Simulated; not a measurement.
# SeH2, r2SCAN: a self-consistent calculation at fixed positions

Program: an electronic-structure code (development build), plane waves with its own PAW datasets. The cell is a known structure type with other elements put in, at an estimated volume. It was generated, and needn't be a real material.

## Input

Lengths are in Å, energies in eV and positions fractional. Keys for the starting density, mixing and convergence are left out.

```yaml
crystal:
  lattice:
    - [0.0, 2.548396, 2.548396]
    - [2.548396, 0.0, 2.548396]
    - [2.548396, 2.548396, 0.0]
  atoms:
    - { symbol: Se, position: [0.0, 0.0, 0.0] }
    - { symbol: H, position: [0.25, 0.25, 0.25] }
    - { symbol: H, position: [0.75, 0.75, 0.75] }
kpoints:
  mp_grid: { grid: [6, 6, 6], shift: [0.0, 0.0, 0.0] }
magnetization:
  spin_polarized: false
scf:
  occupations: { method: fermi_dirac }
  lower_state_search: "off"
hamiltonian:
  pseudopotentials: { kind: paw }
  xc: r2scan
basis:
  ecutwfc: 500
```

## Result

- Free energy: -5507.2566 eV per cell, -1835.7522 eV per atom (its zero depends on the PAW datasets)
- Energy extrapolated to zero smearing: -5507.2413 eV per cell
- Valence electrons: 18
- k-points at the start of the run: 16
- Spin: not polarised

Electrons near each atom are the smooth valence density's integral over a sphere (radii in Å: Se 1.40, H 0.66). The spheres may overlap, only waves up to 11 Å⁻¹ are summed, and the values aren't ionic charges.

| Atom | Electrons |
|---|---|
| Se 1 | 14.76 |
| H 2 | 0.48 |
| H 3 | 0.48 |

Long-wave Fourier components of the smooth valence density, as its integral over the cell times exp(-iG·r), in electrons:

| h k l | d, Å | Re | Im |
|---|---|---|---|
| 0 0 1 | 2.943 | 10.7 | 0.00 |
| 0 1 0 | 2.943 | 10.7 | 0.00 |
| 1 0 0 | 2.943 | 10.7 | 0.00 |
| 1 1 1 | 2.943 | 10.7 | 0.00 |
| 0 1 1 | 2.548 | 8.64 | 0.00 |
| 1 0 1 | 2.548 | 8.64 | 0.00 |
| 1 1 0 | 2.548 | 8.64 | 0.00 |
| 0 1 -1 | 1.802 | 7.52 | 0.00 |
| 1 0 -1 | 1.802 | 7.52 | 0.00 |
| 1 1 2 | 1.802 | 7.52 | 0.00 |
| 1 2 1 | 1.802 | 7.52 | 0.00 |
| 1 -1 0 | 1.802 | 7.52 | 0.00 |
| 2 1 1 | 1.802 | 7.52 | 0.00 |
| 0 1 2 | 1.537 | 5.79 | 0.00 |

This state isn't known to be the ground state.
